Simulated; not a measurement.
# Br4Re4, LDA: a self-consistent calculation at fixed positions

Program: an electronic-structure code (development build), plane waves with its own PAW datasets. The cell is a known structure type with other elements put in, then strained and with its atoms displaced. It was generated, and needn't be a real material.

## Input

Lengths are in Å, energies in eV and positions fractional. Keys for the starting density, mixing and convergence are left out.

```yaml
crystal:
  lattice:
    - [-0.019444, 3.690194, -0.025385]
    - [5.968475, -1.876668, -0.048773]
    - [2.752704, 0.043095, -8.346368]
  atoms:
    - { symbol: Br, position: [0.871427, 0.702991, 0.624267] }
    - { symbol: Br, position: [0.137414, 0.297241, 0.375587] }
    - { symbol: Re, position: [0.198015, 0.403266, 0.711386], spin: 2, spin_axis: [0.4214, 0.8503, -0.31529] }
    - { symbol: Re, position: [0.780116, 0.602968, 0.286253], spin: 2, spin_axis: [0.01202, 0.61382, -0.78935] }
    - { symbol: Re, position: [0.832124, 0.651743, 0.992426], spin: 2, spin_axis: [-0.39551, 0.57165, -0.71888] }
    - { symbol: Re, position: [0.18778, 0.353336, 0.006656], spin: 2, spin_axis: [-0.12187, 0.84569, 0.51958] }
    - { symbol: Br, position: [0.54839, 0.068864, 0.772945] }
    - { symbol: Br, position: [0.452492, 0.915053, 0.221535] }
kpoints:
  mp_grid: { grid: [5, 3, 2], shift: [0.0, 0.5, 0.5] }
magnetization:
  noncollinear: true
  spin_orbit: false
scf:
  occupations: { method: fermi_dirac }
hamiltonian:
  pseudopotentials: { kind: paw }
  xc: lda
basis:
  ecutwfc: 420
```

## Result

- Free energy: -53198.3344 eV per cell, -6649.7918 eV per atom (its zero depends on the PAW datasets)
- Energy extrapolated to zero smearing: -53198.1919 eV per cell
- Valence electrons: 88
- k-points at the start of the run: 30
- Spin: spinor wavefunctions, with every site's spin moment under 0.01 μB

Electrons near each atom are the smooth valence density's integral over a sphere (radii in Å: Br 1.40, Re 1.40). The spheres may overlap, only waves up to 11 Å⁻¹ are summed, and the values aren't ionic charges.

| Atom | Electrons |
|---|---|
| Br 1 | 6.18 |
| Br 2 | 6.16 |
| Re 3 | 13.61 |
| Re 4 | 13.66 |
| Re 5 | 13.56 |
| Re 6 | 13.55 |
| Br 7 | 6.11 |
| Br 8 | 6.17 |

Long-wave Fourier components of the smooth valence density, as its integral over the cell times exp(-iG·r), in electrons:

| h k l | d, Å | Re | Im |
|---|---|---|---|
| 0 0 1 | 8.317 | 14.3 | 0.06 |
| 0 1 0 | 5.639 | -28.6 | 1.11 |
| 0 1 1 | 5.579 | 4.60 | 0.42 |
| 0 0 2 | 4.159 | -6.02 | -0.43 |
| 0 1 -1 | 4.093 | -15.7 | 0.34 |
| 0 1 2 | 4.025 | -1.89 | -0.40 |
| 1 -1 0 | 3.522 | 12.1 | 0.49 |
| 1 0 0 | 3.492 | 10.8 | -0.28 |
| 1 0 1 | 3.358 | 13.7 | 0.96 |
| 1 -1 -1 | 3.350 | 14.1 | 1.19 |
| 1 -1 1 | 3.146 | -7.02 | -2.06 |
| 1 0 -1 | 3.097 | -8.06 | -1.56 |
| 0 2 1 | 2.979 | -9.65 | 1.25 |
| 0 1 -2 | 2.926 | -3.28 | -0.47 |

This state isn't known to be the ground state.
